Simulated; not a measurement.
# KCl, r2SCAN: a self-consistent calculation at fixed positions

Program: an electronic-structure code (development build), plane waves with its own PAW datasets. The cell is a known structure type with other elements put in, then strained and with its atoms displaced. It was generated, and needn't be a real material.

## Input

Lengths are in Å, energies in eV and positions fractional. Keys for the starting density, mixing and convergence are left out.

```yaml
crystal:
  lattice:
    - [0.017773, 3.214824, 3.362491]
    - [3.239061, 0.022329, 3.357935]
    - [3.195452, 3.166659, 0.065938]
  atoms:
    - { symbol: K, position: [0.998333, 0.982583, 0.093916] }
    - { symbol: Cl, position: [0.460928, 0.613482, 0.422482] }
kpoints:
  mp_grid: { grid: [5, 5, 5], shift: [0.5, 0.5, 0.0] }
magnetization:
  spin_polarized: false
scf:
  occupations: { method: fermi_dirac, width: 0.069 }
  lower_state_search: "off"
hamiltonian:
  pseudopotentials: { kind: paw }
  xc: r2scan
basis:
  ecutwfc: 500
```

## Result

- Free energy: -2629.9673 eV per cell, -1314.9836 eV per atom (its zero depends on the PAW datasets)
- Energy extrapolated to zero smearing: -2629.9673 eV per cell
- Valence electrons: 16
- k-points at the start of the run: 63
- Spin: not polarised

Electrons near each atom are the smooth valence density's integral over a sphere (radii in Å: K 1.40, Cl 1.28). The spheres may overlap, only waves up to 11 Å⁻¹ are summed, and the values aren't ionic charges.

| Atom | Electrons |
|---|---|
| K 1 | 7.89 |
| Cl 2 | 6.27 |

Long-wave Fourier components of the smooth valence density, as its integral over the cell times exp(-iG·r), in electrons:

| h k l | d, Å | Re | Im |
|---|---|---|---|
| 1 1 1 | 3.776 | 0.68 | -2.81 |
| 1 0 0 | 3.751 | 1.47 | -1.06 |
| 0 1 0 | 3.743 | 2.44 | 3.70 |
| 0 0 1 | 3.677 | 0.90 | -5.45 |
| 1 1 0 | 3.326 | 9.15 | -1.19 |
| 0 1 1 | 3.208 | 8.58 | -3.36 |
| 1 0 1 | 3.179 | 7.33 | -0.29 |
| 1 2 1 | 2.331 | 5.22 | -2.72 |
| 2 1 1 | 2.324 | 5.45 | -1.08 |
| 1 0 -1 | 2.288 | 5.05 | 1.60 |
| 0 1 -1 | 2.273 | 3.53 | 0.47 |
| 1 -1 0 | 2.268 | 4.77 | 1.30 |
| 1 1 2 | 2.249 | 3.48 | -2.18 |
| 2 2 1 | 2.012 | 1.57 | -0.43 |

This state isn't known to be the ground state.
